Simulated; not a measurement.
# CaCuO2, a composed functional: a self-consistent calculation at fixed positions

Program: an electronic-structure code (development build), plane waves with its own PAW datasets. The cell is strained, with displaced atoms. It was generated, and needn't be a real material.

## Input

Lengths are in Å, energies in eV and positions fractional. Keys for the starting density, mixing and convergence are left out.

```yaml
crystal:
  lattice:
    - [3.930575, 0.135607, -0.011424]
    - [0.135607, 3.820813, 0.091118]
    - [-0.009413, 0.075078, 3.09766]
  atoms:
    - { symbol: Ca, position: [0.503759, 0.500017, 0.512299] }
    - { symbol: Cu, position: [0.007653, 0.974231, 0.032139], spin: 1.0 }
    - { symbol: O, position: [0.997534, 0.485399, 0.007454] }
    - { symbol: O, position: [0.503314, 0.995099, 0.998757] }
kpoints:
  mp_grid: { grid: [3, 3, 4], shift: [0, 0, 0] }
magnetization:
  spin_polarized: true
scf:
  occupations: { method: gaussian, width: 0.0261 }
hamiltonian:
  pseudopotentials: { kind: paw }
  xc: { preset: r2scan0, exx: 0.064 }
basis:
  ecutwfc: 500
```

## Result

The hybrid ran on the mesh above. Its free energy and density were then corrected to a 5×5×6 mesh, by adding the change that an r2SCAN run showed between the two meshes.

- Free energy: -9591.6937 eV per cell, -2397.9234 eV per atom (its zero depends on the PAW datasets)
- Valence electrons: 41
- k-points at the start of the run: 19
- Spin: collinear
- Total spin moment of the cell: about 0.3 μB

Electrons near each atom are the smooth valence density's integral over a sphere (radii in Å: Ca 1.40, Cu 1.40, O 0.95). The spheres may overlap, only waves up to 11 Å⁻¹ are summed, and the values aren't ionic charges. The spin moments are the program's own, from other spheres that don't overlap.

| Atom | Electrons | Spin moment, μB |
|---|---|---|
| Ca 1 | 8.59 | 0.00 |
| Cu 2 | 19.18 | 0.09 |
| O 3 | 5.73 | 0.01 |
| O 4 | 5.71 | 0.01 |

Long-wave Fourier components of the smooth valence density, as its integral over the cell times exp(-iG·r), in electrons:

| h k l | d, Å | Re | Im |
|---|---|---|---|
| 1 0 0 | 3.923 | 9.07 | -0.42 |
| 0 1 0 | 3.811 | 8.88 | 2.24 |
| 0 0 1 | 3.095 | 17.8 | -2.67 |
| 1 1 0 | 2.835 | 10.6 | 0.96 |
| 1 -1 0 | 2.642 | 10.1 | -2.44 |
| 0 1 1 | 2.461 | 17.7 | -0.91 |
| 1 0 -1 | 2.440 | 17.5 | 2.60 |
| 1 0 1 | 2.420 | 17.1 | -3.74 |
| 0 1 -1 | 2.347 | 16.3 | 4.46 |
| 1 1 1 | 2.122 | 1.47 | -0.92 |
| 1 1 -1 | 2.060 | 1.12 | 2.94 |
| 1 -1 -1 | 2.050 | 1.67 | -0.02 |
| 1 -1 1 | 1.972 | 0.98 | -3.68 |
| 2 0 0 | 1.962 | 20.6 | -1.28 |

This state isn't known to be the ground state.
